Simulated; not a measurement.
# TmInNi4, PBE: a self-consistent calculation at fixed positions

Program: an electronic-structure code (development build), plane waves with its own PAW datasets. The cell is strained, with displaced atoms. It was generated, and needn't be a real material.

## Input

Lengths are in Å, energies in eV and positions fractional. Keys for the starting density, mixing and convergence are left out.

```yaml
crystal:
  lattice:
    - [0.013242, 3.512761, 3.488111]
    - [3.513594, 0.00717, 3.494183]
    - [3.506556, 3.511795, 0.014208]
  atoms:
    - { symbol: Tm, position: [0.737855, 0.783591, 0.742221], spin: 2.0 }
    - { symbol: In, position: [0.906976, 0.068884, 0.989137] }
    - { symbol: Ni, position: [0.255003, 0.379441, 0.425383], spin: 2.0 }
    - { symbol: Ni, position: [0.845129, 0.445543, 0.359788], spin: 2.0 }
    - { symbol: Ni, position: [0.354929, 0.379956, 0.925793], spin: 2.0 }
    - { symbol: Ni, position: [0.442425, 0.916663, 0.34247], spin: 2.0 }
kpoints:
  mp_grid: { grid: [5, 5, 5], shift: [0.0, 0.0, 0.0] }
magnetization:
  spin_polarized: true
scf:
  occupations: { method: tetrahedron }
hamiltonian:
  pseudopotentials: { kind: paw }
  xc: pbe
basis:
  ecutwfc: 420
```

## Result

- Free energy: -41867.3172 eV per cell, -6977.8862 eV per atom (its zero depends on the PAW datasets)
- Valence electrons: 108
- k-points at the start of the run: 63
- Spin: collinear
- Total spin moment of the cell: about 1.7 μB

Electrons near each atom are the smooth valence density's integral over a sphere (radii in Å: Tm 1.40, In 1.40, Ni 1.38). The spheres may overlap, only waves up to 11 Å⁻¹ are summed, and the values aren't ionic charges. The spin moments are the program's own, from other spheres that don't overlap.

| Atom | Electrons | Spin moment, μB |
|---|---|---|
| Tm 1 | 21.05 | 1.48 |
| In 2 | 11.85 | 0.00 |
| Ni 3 | 18.18 | 0.08 |
| Ni 4 | 18.13 | 0.06 |
| Ni 5 | 17.96 | 0.05 |
| Ni 6 | 18.24 | 0.06 |

Long-wave Fourier components of the smooth valence density, as its integral over the cell times exp(-iG·r), in electrons:

| h k l | d, Å | Re | Im |
|---|---|---|---|
| 1 1 1 | 4.053 | 0.15 | 18.3 |
| 0 1 0 | 4.042 | -11.1 | -4.62 |
| 1 0 0 | 4.033 | -9.16 | 3.17 |
| 0 0 1 | 4.031 | -9.66 | -5.81 |
| 1 0 1 | 3.509 | -11.9 | 2.21 |
| 0 1 1 | 3.503 | -4.77 | -1.14 |
| 1 1 0 | 3.484 | -32.5 | 3.61 |
| 1 1 2 | 2.481 | 21.1 | 2.33 |
| 1 2 1 | 2.478 | 20.9 | -11.7 |
| 1 -1 0 | 2.477 | 15.3 | 14.5 |
| 2 1 1 | 2.475 | 20.8 | -18.1 |
| 0 1 -1 | 2.469 | 18.3 | -7.28 |
| 1 0 -1 | 2.463 | 11.7 | 0.56 |
| 2 1 2 | 2.118 | 8.18 | 38.7 |

This state isn't known to be the ground state. An open f shell has many self-consistent states, and a run often ends in a higher one.
